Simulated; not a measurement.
# Fe2As4P, r2SCAN: a self-consistent calculation at fixed positions

Program: an electronic-structure code (development build), plane waves with its own PAW datasets. The cell is a crystal's, with a point defect. It was generated, and needn't be a real material.

## Input

Lengths are in Å, energies in eV and positions fractional. Keys for the starting density, mixing and convergence are left out.

```yaml
crystal:
  lattice:
    - [5.61489, -0.105864, 0.035259]
    - [-0.119535, 6.237168, -0.138489]
    - [0.01917, -0.066683, 2.988195]
  atoms:
    - { symbol: Fe, position: [0.01152, 0.997799, 0.984313], spin: 4.0 }
    - { symbol: Fe, position: [0.504551, 0.496309, 0.512898], spin: 4.0 }
    - { symbol: As, position: [0.170687, 0.364088, 0.980492] }
    - { symbol: As, position: [0.818369, 0.628426, 0.991228] }
    - { symbol: As, position: [0.686231, 0.138836, 0.490765] }
    - { symbol: As, position: [0.333436, 0.863274, 0.485851] }
    - { symbol: P, position: [0.617358, 0.914312, 0.000374] }
kpoints:
  mp_grid: { grid: [3, 3, 6], shift: [0.0, 0.0, 0.5] }
magnetization:
  spin_polarized: true
scf:
  occupations: { method: methfessel_paxton, width: 0.0112 }
hamiltonian:
  pseudopotentials: { kind: paw }
  xc: r2scan
total_charge: 2
basis:
  ecutwfc: 500
```

## Result

- Free energy: -29213.8224 eV per cell, -4173.4032 eV per atom (its zero depends on the PAW datasets)
- Energy extrapolated to zero smearing: -29213.8225 eV per cell
- Valence electrons: 95
- k-points at the start of the run: 27
- Spin: collinear
- Total spin moment of the cell: about 0.0 μB

Electrons near each atom are the smooth valence density's integral over a sphere (radii in Å: Fe 1.40, As 1.40, P 1.39). The spheres may overlap, only waves up to 11 Å⁻¹ are summed, and the values aren't ionic charges. The spin moments are the program's own, from other spheres that don't overlap.

| Atom | Electrons | Spin moment, μB |
|---|---|---|
| Fe 1 | 15.70 | 2.62 |
| Fe 2 | 15.54 | -2.69 |
| As 3 | 13.85 | 0.04 |
| As 4 | 14.27 | 0.03 |
| As 5 | 14.71 | -0.01 |
| As 6 | 14.42 | 0.01 |
| P 7 | 6.04 | -0.02 |

Long-wave Fourier components of the smooth valence density, as its integral over the cell times exp(-iG·r), in electrons:

| h k l | d, Å | Re | Im |
|---|---|---|---|
| 0 1 0 | 6.229 | 2.59 | 1.30 |
| 1 0 0 | 5.612 | -2.67 | 2.94 |
| 1 -1 0 | 4.250 | 11.0 | 2.35 |
| 1 1 0 | 4.093 | 9.98 | -2.22 |
| 0 2 0 | 3.115 | 19.0 | 2.40 |
| 0 0 1 | 2.986 | 1.68 | 2.34 |
| 2 0 0 | 2.806 | -1.08 | -3.10 |
| 1 -2 0 | 2.768 | -32.7 | 2.19 |
| 0 1 -1 | 2.740 | -2.82 | 2.87 |
| 1 2 0 | 2.681 | 32.1 | -1.13 |
| 1 0 1 | 2.648 | 36.7 | 1.20 |
| 0 1 1 | 2.647 | -1.37 | -0.85 |
| 1 0 -1 | 2.623 | 35.7 | -1.92 |
| 2 -1 0 | 2.595 | 21.3 | -1.56 |

This state isn't known to be the ground state.
